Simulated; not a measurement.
# Co2S6P2, r2SCAN: a self-consistent calculation at fixed positions

Program: an electronic-structure code (development build), plane waves with its own PAW datasets. The cell is a known structure type with other elements put in, at an estimated volume. It was generated, and needn't be a real material.

## Input

Lengths are in Å, energies in eV and positions fractional. Keys for the starting density, mixing and convergence are left out.

```yaml
crystal:
  lattice:
    - [5.86479, 0.0, 0.0]
    - [2.932395, -5.083477, 0.0]
    - [1.960877, 0.0, -6.350252]
  atoms:
    - { symbol: Co, position: [0.333, 0.334, 0.0] }
    - { symbol: Co, position: [0.667, 0.666, 0.0] }
    - { symbol: S, position: [0.751, 0.0, 0.753] }
    - { symbol: S, position: [0.249, 0.0, 0.247] }
    - { symbol: P, position: [0.057, 0.0, 0.829] }
    - { symbol: P, position: [0.943, 0.0, 0.171] }
    - { symbol: S, position: [0.414, 0.668, 0.752] }
    - { symbol: S, position: [0.918, 0.668, 0.248] }
    - { symbol: S, position: [0.586, 0.332, 0.248] }
    - { symbol: S, position: [0.082, 0.332, 0.752] }
kpoints:
  mp_grid: { grid: [4, 4, 3], shift: [0.0, 0.5, 0.0] }
magnetization:
  spin_polarized: false
scf:
  occupations: { method: fermi_dirac }
  lower_state_search: "off"
hamiltonian:
  pseudopotentials: { kind: paw }
  xc: r2scan
basis:
  ecutwfc: 500
```

## Result

- Free energy: -17218.1709 eV per cell, -1721.8171 eV per atom (its zero depends on the PAW datasets)
- Energy extrapolated to zero smearing: -17218.0539 eV per cell
- Valence electrons: 80
- k-points at the start of the run: 16
- Spin: not polarised

Electrons near each atom are the smooth valence density's integral over a sphere (radii in Å: Co 1.39, S 1.32, P 1.39). The spheres may overlap, only waves up to 11 Å⁻¹ are summed, and the values aren't ionic charges.

| Atom | Electrons |
|---|---|
| Co 1 | 16.34 |
| Co 2 | 16.34 |
| S 3 | 5.49 |
| S 4 | 5.49 |
| P 5 | 5.71 |
| P 6 | 5.71 |
| S 7 | 5.48 |
| S 8 | 5.48 |
| S 9 | 5.48 |
| S 10 | 5.48 |

Long-wave Fourier components of the smooth valence density, as its integral over the cell times exp(-iG·r), in electrons:

| h k l | d, Å | Re | Im |
|---|---|---|---|
| 0 0 1 | 6.350 | 35.5 | 0.00 |
| 0 1 0 | 5.083 | -8.36 | 0.00 |
| 1 0 0 | 4.908 | -8.62 | 0.00 |
| 1 1 0 | 4.908 | -8.62 | 0.00 |
| 1 0 1 | 4.484 | -9.92 | 0.00 |
| 1 1 1 | 4.484 | -9.92 | 0.00 |
| 0 1 1 | 3.969 | -11.6 | 0.00 |
| 0 1 -1 | 3.969 | -11.6 | 0.00 |
| 1 0 -1 | 3.473 | -12.7 | 0.00 |
| 1 1 -1 | 3.473 | -12.7 | 0.00 |
| 0 0 2 | 3.175 | 7.13 | 0.00 |
| 1 0 2 | 3.049 | -13.5 | 0.00 |
| 1 1 2 | 3.049 | -13.5 | 0.00 |
| 1 2 0 | 2.900 | 27.6 | 0.00 |

This state isn't known to be the ground state.
